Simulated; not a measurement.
# Sn2ZnNa6, PBE: a self-consistent calculation at fixed positions

Program: an electronic-structure code (development build), plane waves with its own PAW datasets. The cell is disordered. It was generated, and needn't be a real material.

## Input

Lengths are in Å, energies in eV and positions fractional. Keys for the starting density, mixing and convergence are left out.

```yaml
crystal:
  lattice:
    - [7.000688, 0.511205, -0.333121]
    - [-0.835402, 6.36054, -0.489775]
    - [0.23118, -0.858643, 6.068536]
  atoms:
    - { symbol: Sn, position: [0.859332, 0.424497, 0.564504] }
    - { symbol: Sn, position: [0.402765, 0.828954, 0.471634] }
    - { symbol: Zn, position: [0.160328, 0.16471, 0.624075] }
    - { symbol: Na, position: [0.450892, 0.319332, 0.333887] }
    - { symbol: Na, position: [0.647703, 0.01852, 0.904782] }
    - { symbol: Na, position: [0.813318, 0.76677, 0.273882] }
    - { symbol: Na, position: [0.14423, 0.827178, 0.902684] }
    - { symbol: Na, position: [0.513261, 0.515629, 0.873263] }
    - { symbol: Na, position: [0.030958, 0.325709, 0.091513] }
kpoints:
  mp_grid: { grid: [3, 3, 3], shift: [0.5, 0.5, 0.5] }
magnetization:
  spin_polarized: false
scf:
  occupations: { method: fermi_dirac }
  lower_state_search: "off"
hamiltonian:
  pseudopotentials: { kind: paw }
  xc: pbe
basis:
  ecutwfc: 420
```

## Result

- Free energy: -24285.7545 eV per cell, -2698.4172 eV per atom (its zero depends on the PAW datasets)
- Energy extrapolated to zero smearing: -24285.6760 eV per cell
- Valence electrons: 94
- k-points at the start of the run: 14
- Spin: not polarised

Electrons near each atom are the smooth valence density's integral over a sphere (radii in Å: Sn 1.40, Zn 1.40, Na 1.40). The spheres may overlap, only waves up to 11 Å⁻¹ are summed, and the values aren't ionic charges.

| Atom | Electrons |
|---|---|
| Sn 1 | 12.14 |
| Sn 2 | 12.14 |
| Zn 3 | 11.02 |
| Na 4 | 8.29 |
| Na 5 | 8.24 |
| Na 6 | 8.26 |
| Na 7 | 8.25 |
| Na 8 | 8.27 |
| Na 9 | 8.28 |

Long-wave Fourier components of the smooth valence density, as its integral over the cell times exp(-iG·r), in electrons:

| h k l | d, Å | Re | Im |
|---|---|---|---|
| 1 0 0 | 7.013 | -1.06 | -2.58 |
| 0 1 0 | 6.267 | -2.01 | -3.68 |
| 0 0 1 | 5.982 | -10.2 | 5.84 |
| 0 1 -1 | 4.899 | -1.23 | -0.37 |
| 1 -1 0 | 4.818 | -0.20 | -1.00 |
| 1 0 -1 | 4.625 | -2.45 | 1.81 |
| 1 1 0 | 4.541 | -4.92 | -18.5 |
| 1 0 1 | 4.481 | 8.09 | 5.94 |
| 1 -1 1 | 4.055 | 3.91 | 2.30 |
| 1 1 -1 | 3.978 | -2.91 | 10.1 |
| 0 1 1 | 3.918 | 5.61 | 6.95 |
| 1 -1 -1 | 3.509 | 2.94 | 11.2 |
| 2 0 0 | 3.507 | 7.98 | 1.11 |
| 1 1 1 | 3.339 | 18.4 | 29.3 |

This state isn't known to be the ground state.
